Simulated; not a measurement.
# O10RbNb3Sr2, a composed functional: a self-consistent calculation at fixed positions

Program: an electronic-structure code (development build), plane waves with its own PAW datasets. The cell matches entry 1526803 of the Crystallography Open Database, at 0.961 times its volume per atom.

## Input

Lengths are in Å, energies in eV and positions fractional. Keys for the starting density, mixing and convergence are left out.

```yaml
crystal:
  lattice:
    - [3.84241006, 0.0, 0.0]
    - [0.0, 3.84241006, 0.0]
    - [0.0, 0.0, 15.06713332]
  atoms:
    - { symbol: O, position: [0.0, 0.5, 0.265] }
    - { symbol: O, position: [0.5, 0.0, 0.265] }
    - { symbol: O, position: [0.0, 0.5, 0.735] }
    - { symbol: O, position: [0.5, 0.0, 0.735] }
    - { symbol: O, position: [0.0, 0.0, 0.4] }
    - { symbol: O, position: [0.0, 0.0, 0.6] }
    - { symbol: Rb, position: [0.5, 0.5, 0.5] }
    - { symbol: O, position: [0.0, 0.5, 0.0] }
    - { symbol: O, position: [0.5, 0.0, 0.0] }
    - { symbol: Nb, position: [0.0, 0.0, 0.0] }
    - { symbol: Nb, position: [0.0, 0.0, 0.2887] }
    - { symbol: Nb, position: [0.0, 0.0, 0.7113] }
    - { symbol: Sr, position: [0.5, 0.5, 0.1461] }
    - { symbol: Sr, position: [0.5, 0.5, 0.8539] }
    - { symbol: O, position: [0.0, 0.0, 0.129] }
    - { symbol: O, position: [0.0, 0.0, 0.871] }
kpoints:
  mp_grid: { grid: [5, 5, 2], shift: [0.5, 0.5, 0.0] }
magnetization:
  spin_polarized: false
scf:
  occupations: { method: fermi_dirac, width: 0.0893 }
  lower_state_search: "off"
hamiltonian:
  pseudopotentials: { kind: paw }
  xc: { exchange: rpw86, correlation: lda }
total_charge: 2
basis:
  ecutwfc: 420
```

## Result

- Free energy: -30356.0909 eV per cell, -1897.2557 eV per atom (its zero depends on the PAW datasets)
- Energy extrapolated to zero smearing: -30355.9416 eV per cell
- Valence electrons: 126
- k-points at the start of the run: 12
- Spin: not polarised

Electrons near each atom are the smooth valence density's integral over a sphere (radii in Å: O 0.95, Rb 1.40, Nb 1.40, Sr 1.40). The spheres may overlap, only waves up to 11 Å⁻¹ are summed, and the values aren't ionic charges.

| Atom | Electrons |
|---|---|
| O 1 | 5.79 |
| O 2 | 5.79 |
| O 3 | 5.79 |
| O 4 | 5.79 |
| O 5 | 5.77 |
| O 6 | 5.77 |
| Rb 7 | 7.41 |
| O 8 | 5.86 |
| O 9 | 5.86 |
| Nb 10 | 12.43 |
| Nb 11 | 12.64 |
| Nb 12 | 12.64 |
| Sr 13 | 8.04 |
| Sr 14 | 8.04 |
| O 15 | 5.71 |
| O 16 | 5.71 |

Long-wave Fourier components of the smooth valence density, as its integral over the cell times exp(-iG·r), in electrons:

| h k l | d, Å | Re | Im |
|---|---|---|---|
| 0 0 1 | 15.067 | 17.7 | 0.00 |
| 0 0 2 | 7.534 | -13.5 | 0.00 |
| 0 0 3 | 5.022 | 15.0 | 0.00 |
| 0 1 0 | 3.842 | 27.8 | 0.00 |
| 1 0 0 | 3.842 | 27.8 | 0.00 |
| 0 0 4 | 3.767 | 23.2 | 0.00 |
| 0 1 1 | 3.723 | 1.24 | 0.00 |
| 0 1 -1 | 3.723 | 1.24 | 0.00 |
| 1 0 1 | 3.723 | 1.24 | 0.00 |
| 1 0 -1 | 3.723 | 1.24 | 0.00 |
| 0 1 2 | 3.423 | -5.33 | 0.00 |
| 0 1 -2 | 3.423 | -5.33 | 0.00 |
| 1 0 2 | 3.423 | -5.33 | 0.00 |
| 1 0 -2 | 3.423 | -5.33 | 0.00 |

This state isn't known to be the ground state.
